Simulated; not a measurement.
# YC2, a composed functional: a self-consistent calculation at fixed positions

Program: an electronic-structure code (development build), plane waves with its own PAW datasets. The cell matches entry 1532420 of the Crystallography Open Database, at 1.014 times its volume per atom.

## Input

Lengths are in Å, energies in eV and positions fractional. Keys for the starting density, mixing and convergence are left out.

```yaml
crystal:
  lattice:
    - [0.0, 3.693649, 0.0]
    - [3.693649, 0.0, 0.0]
    - [1.846824, 1.846824, -3.108025]
  atoms:
    - { symbol: "Y", position: [0.0, 0.0, 0.0] }
    - { symbol: C, position: [0.3951, 0.3951, 0.2098] }
    - { symbol: C, position: [0.6049, 0.6049, 0.7902] }
kpoints:
  mp_grid: { grid: [6, 6, 6], shift: [0.0, 0.0, 0.0] }
magnetization:
  spin_polarized: false
scf:
  occupations: { method: fermi_dirac }
  lower_state_search: "off"
hamiltonian:
  pseudopotentials: { kind: paw }
  xc: { exchange: pbe, correlation: lda }
basis:
  ecutwfc: 420
```

## Result

- Free energy: -4405.5260 eV per cell, -1468.5087 eV per atom (its zero depends on the PAW datasets)
- Energy extrapolated to zero smearing: -4405.5074 eV per cell
- Valence electrons: 19
- k-points at the start of the run: 30
- Spin: not polarised

Electrons near each atom are the smooth valence density's integral over a sphere (radii in Å: Y 1.40, C 1.06). The spheres may overlap, only waves up to 11 Å⁻¹ are summed, and the values aren't ionic charges.

| Atom | Electrons |
|---|---|
| Y 1 | 8.90 |
| C 2 | 4.26 |
| C 3 | 4.26 |

Long-wave Fourier components of the smooth valence density, as its integral over the cell times exp(-iG·r), in electrons:

| h k l | d, Å | Re | Im |
|---|---|---|---|
| 0 1 0 | 3.175 | 1.60 | 0.00 |
| 0 1 1 | 3.175 | 1.60 | 0.00 |
| 1 0 0 | 3.175 | 1.60 | 0.00 |
| 1 0 1 | 3.175 | 1.60 | 0.00 |
| 0 0 1 | 3.108 | 6.42 | 0.00 |
| 1 1 1 | 2.612 | 8.67 | 0.00 |
| 1 -1 0 | 2.612 | 8.67 | 0.00 |
| 1 1 0 | 2.000 | 3.45 | 0.00 |
| 1 -1 1 | 2.000 | 3.45 | 0.00 |
| 1 -1 -1 | 2.000 | 3.45 | 0.00 |
| 1 1 2 | 2.000 | 3.45 | 0.00 |
| 0 2 1 | 1.847 | 4.46 | 0.00 |
| 2 0 1 | 1.847 | 4.46 | 0.00 |
| 0 1 2 | 1.807 | 2.93 | 0.00 |

This state isn't known to be the ground state.
